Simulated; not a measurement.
# TiInAu2, PBE: a self-consistent calculation at fixed positions

Program: an electronic-structure code (development build), plane waves with its own PAW datasets. The cell is strained, with displaced atoms. It was generated, and needn't be a real material.

## Input

Lengths are in Å, energies in eV and positions fractional. Keys for the starting density, mixing and convergence are left out.

```yaml
crystal:
  lattice:
    - [0.068727, 3.09746, 3.408665]
    - [3.151641, -0.007229, 3.484621]
    - [3.196685, 3.218461, -0.052274]
  atoms:
    - { symbol: Ti, position: [0.540866, 0.563106, 0.465495], spin: 1, spin_axis: [1.0, 0.0, 0.0] }
    - { symbol: In, position: [0.867252, 0.988923, 0.046529] }
    - { symbol: Au, position: [0.211118, 0.341359, 0.262013] }
    - { symbol: Au, position: [0.691977, 0.763801, 0.773265] }
kpoints:
  mp_grid: { grid: [5, 5, 5], shift: [0.5, 0.0, 0.0] }
magnetization:
  noncollinear: true
  spin_orbit: false
  spin_spiral: { q: [0.0, 0.0, 0.5] }
scf:
  occupations: { method: fermi_dirac, width: 0.0111 }
hamiltonian:
  pseudopotentials: { kind: paw }
  xc: pbe
basis:
  ecutwfc: 420
```

## Result

- Free energy: -34394.9637 eV per cell, -8598.7409 eV per atom (its zero depends on the PAW datasets)
- Energy extrapolated to zero smearing: -34394.9632 eV per cell
- Valence electrons: 63
- k-points at the start of the run: 63
- Spin: spinor wavefunctions, with every site's spin moment under 0.01 μB

Electrons near each atom are the smooth valence density's integral over a sphere (radii in Å: Ti 1.40, In 1.40, Au 1.40). The spheres may overlap, only waves up to 11 Å⁻¹ are summed, and the values aren't ionic charges.

| Atom | Electrons |
|---|---|
| Ti 1 | 11.10 |
| In 2 | 11.98 |
| Au 3 | 18.23 |
| Au 4 | 18.11 |

Long-wave Fourier components of the smooth valence density, as its integral over the cell times exp(-iG·r), in electrons:

| h k l | d, Å | Re | Im |
|---|---|---|---|
| 0 0 1 | 3.836 | 1.27 | -4.60 |
| 1 1 1 | 3.759 | 6.87 | 7.77 |
| 0 1 0 | 3.756 | -5.21 | 6.07 |
| 1 0 0 | 3.647 | -3.72 | 8.18 |
| 1 1 0 | 3.471 | -13.4 | 2.32 |
| 1 0 1 | 3.158 | -9.68 | -0.97 |
| 0 1 1 | 3.138 | -6.47 | 7.12 |
| 0 1 -1 | 2.382 | 27.4 | -5.13 |
| 1 2 1 | 2.337 | 22.2 | -7.59 |
| 1 0 -1 | 2.318 | 23.5 | 9.61 |
| 2 1 1 | 2.292 | 21.1 | 4.73 |
| 1 1 2 | 2.268 | 26.8 | -3.53 |
| 1 -1 0 | 2.187 | 22.0 | 13.9 |
| 1 1 -1 | 2.080 | -6.45 | 8.15 |

This state isn't known to be the ground state.
